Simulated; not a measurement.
# TeO8GeLi2, r2SCAN: a self-consistent calculation at fixed positions

Program: an electronic-structure code (development build), plane waves with its own PAW datasets. The system is an isolated atom, molecule or cluster in a periodic box.

## Input

Lengths are in Å, energies in eV and positions fractional. Keys for the starting density, mixing and convergence are left out.

```yaml
crystal:
  lattice:
    - [12.097175, 0.0, 0.0]
    - [0.0, 11.348776, 0.0]
    - [0.0, 0.0, 12.17881]
  atoms:
    - { symbol: Te, position: [0.409576654, 0.484790736, 0.557166604] }
    - { symbol: O, position: [0.490280261, 0.483436997, 0.684304325] }
    - { symbol: O, position: [0.383708784, 0.641167868, 0.581217998] }
    - { symbol: O, position: [0.317826088, 0.509986765, 0.443737046] }
    - { symbol: Ge, position: [0.577114873, 0.385481562, 0.441766949] }
    - { symbol: O, position: [0.682173912, 0.438528283, 0.350515179] }
    - { symbol: O, position: [0.535739769, 0.526290844, 0.48531129] }
    - { symbol: O, position: [0.668895266, 0.356732819, 0.551487183] }
    - { symbol: O, position: [0.45300757, 0.338785223, 0.511597004] }
    - { symbol: O, position: [0.49430126, 0.387194283, 0.315695675] }
    - { symbol: Li, position: [0.549303834, 0.661214777, 0.391585258] }
    - { symbol: Li, position: [0.56232977, 0.651244144, 0.624562328] }
kpoints:
  mp_grid: { grid: [1, 1, 1], shift: [0.0, 0.0, 0.0] }
magnetization:
  spin_polarized: false
scf:
  occupations: { method: fermi_dirac }
  lower_state_search: "off"
hamiltonian:
  pseudopotentials: { kind: paw }
  xc: r2scan
basis:
  ecutwfc: 500
```

## Result

- Free energy: -16237.2242 eV per cell, -1353.1020 eV per atom (its zero depends on the PAW datasets)
- Energy extrapolated to zero smearing: -16237.0528 eV per cell
- Valence electrons: 84
- k-points at the start of the run: 1
- Spin: not polarised

Electrons near each atom are the smooth valence density's integral over a sphere (radii in Å: Te 1.40, O 0.95, Ge 1.40, Li 1.40). The spheres may overlap, only waves up to 11 Å⁻¹ are summed, and the values aren't ionic charges.

| Atom | Electrons |
|---|---|
| Te 1 | 16.11 |
| O 2 | 5.64 |
| O 3 | 5.66 |
| O 4 | 5.61 |
| Ge 5 | 15.30 |
| O 6 | 5.44 |
| O 7 | 6.03 |
| O 8 | 5.48 |
| O 9 | 5.84 |
| O 10 | 5.40 |
| Li 11 | 2.52 |
| Li 12 | 2.50 |

Long-wave Fourier components of the smooth valence density, as its integral over the cell times exp(-iG·r), in electrons:

| h k l | d, Å | Re | Im |
|---|---|---|---|
| 0 0 1 | 12.179 | -67.3 | -1.46 |
| 1 0 0 | 12.097 | -65.2 | -0.01 |
| 0 1 0 | 11.349 | -66.7 | -16.9 |
| 1 0 1 | 8.583 | 59.6 | 0.94 |
| 1 0 -1 | 8.583 | 44.0 | 2.14 |
| 0 1 1 | 8.303 | 45.4 | 14.2 |
| 0 1 -1 | 8.303 | 60.7 | 12.5 |
| 1 1 0 | 8.277 | 61.4 | 14.9 |
| 1 -1 0 | 8.277 | 41.7 | -11.0 |
| 1 1 1 | 6.846 | -49.1 | -12.3 |
| 1 1 -1 | 6.846 | -48.6 | -14.2 |
| 1 -1 1 | 6.846 | -45.3 | 9.17 |
| 1 -1 -1 | 6.846 | -19.2 | 5.00 |
| 0 0 2 | 6.089 | 33.3 | 0.26 |

This state isn't known to be the ground state.
